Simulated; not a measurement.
# Al4Se4, a composed functional: a self-consistent calculation at fixed positions

Program: an electronic-structure code (development build), plane waves with its own PAW datasets. The cell is a known structure type with other elements put in, then strained and with its atoms displaced. It was generated, and needn't be a real material.

## Input

Lengths are in Å, energies in eV and positions fractional. Keys for the starting density, mixing and convergence are left out.

```yaml
crystal:
  lattice:
    - [4.159429, -0.062431, -0.145391]
    - [-0.161196, 10.754142, 0.201254]
    - [-0.133639, 0.071645, 3.87687]
  atoms:
    - { symbol: Al, position: [0.124796, 0.095391, 0.311586] }
    - { symbol: Al, position: [0.850892, 0.898492, 0.764079] }
    - { symbol: Al, position: [0.562262, 0.384544, 0.693161] }
    - { symbol: Al, position: [0.362322, 0.622421, 0.209612] }
    - { symbol: Se, position: [0.507042, 0.842204, 0.220599] }
    - { symbol: Se, position: [0.556642, 0.155952, 0.835727] }
    - { symbol: Se, position: [0.927891, 0.653552, 0.734322] }
    - { symbol: Se, position: [0.008784, 0.357682, 0.246959] }
kpoints:
  mp_grid: { grid: [4, 2, 5], shift: [0.5, 0.0, 0.5] }
magnetization:
  spin_polarized: false
scf:
  occupations: { method: fermi_dirac }
  lower_state_search: "off"
hamiltonian:
  pseudopotentials: { kind: paw }
  xc: { exchange: r2scan, correlation: pbe }
basis:
  ecutwfc: 500
```

## Result

- Free energy: -24074.5441 eV per cell, -3009.3180 eV per atom (its zero depends on the PAW datasets)
- Energy extrapolated to zero smearing: -24074.4952 eV per cell
- Valence electrons: 76
- k-points at the start of the run: 20
- Spin: not polarised

Electrons near each atom are the smooth valence density's integral over a sphere (radii in Å: Al 1.40, Se 1.40). The spheres may overlap, only waves up to 11 Å⁻¹ are summed, and the values aren't ionic charges.

| Atom | Electrons |
|---|---|
| Al 1 | 1.69 |
| Al 2 | 1.93 |
| Al 3 | 1.78 |
| Al 4 | 1.84 |
| Se 5 | 15.25 |
| Se 6 | 15.13 |
| Se 7 | 15.10 |
| Se 8 | 15.04 |

Long-wave Fourier components of the smooth valence density, as its integral over the cell times exp(-iG·r), in electrons:

| h k l | d, Å | Re | Im |
|---|---|---|---|
| 0 1 0 | 10.745 | -0.98 | 0.92 |
| 0 2 0 | 5.373 | -17.4 | 0.47 |
| 1 0 0 | 4.151 | -0.69 | 9.66 |
| 1 -1 0 | 3.909 | -23.5 | 1.44 |
| 0 0 1 | 3.868 | 7.29 | -1.56 |
| 1 1 0 | 3.836 | -27.3 | -0.71 |
| 0 1 1 | 3.681 | 4.53 | -3.87 |
| 0 1 -1 | 3.599 | 5.58 | -3.94 |
| 0 3 0 | 3.582 | -0.63 | -2.87 |
| 1 -2 0 | 3.330 | -4.10 | -4.21 |
| 1 2 0 | 3.241 | 9.86 | -2.60 |
| 0 2 1 | 3.193 | 36.0 | -3.05 |
| 0 2 -1 | 3.087 | -41.2 | -1.58 |
| 1 0 -1 | 2.932 | 0.90 | 0.77 |

This state isn't known to be the ground state.
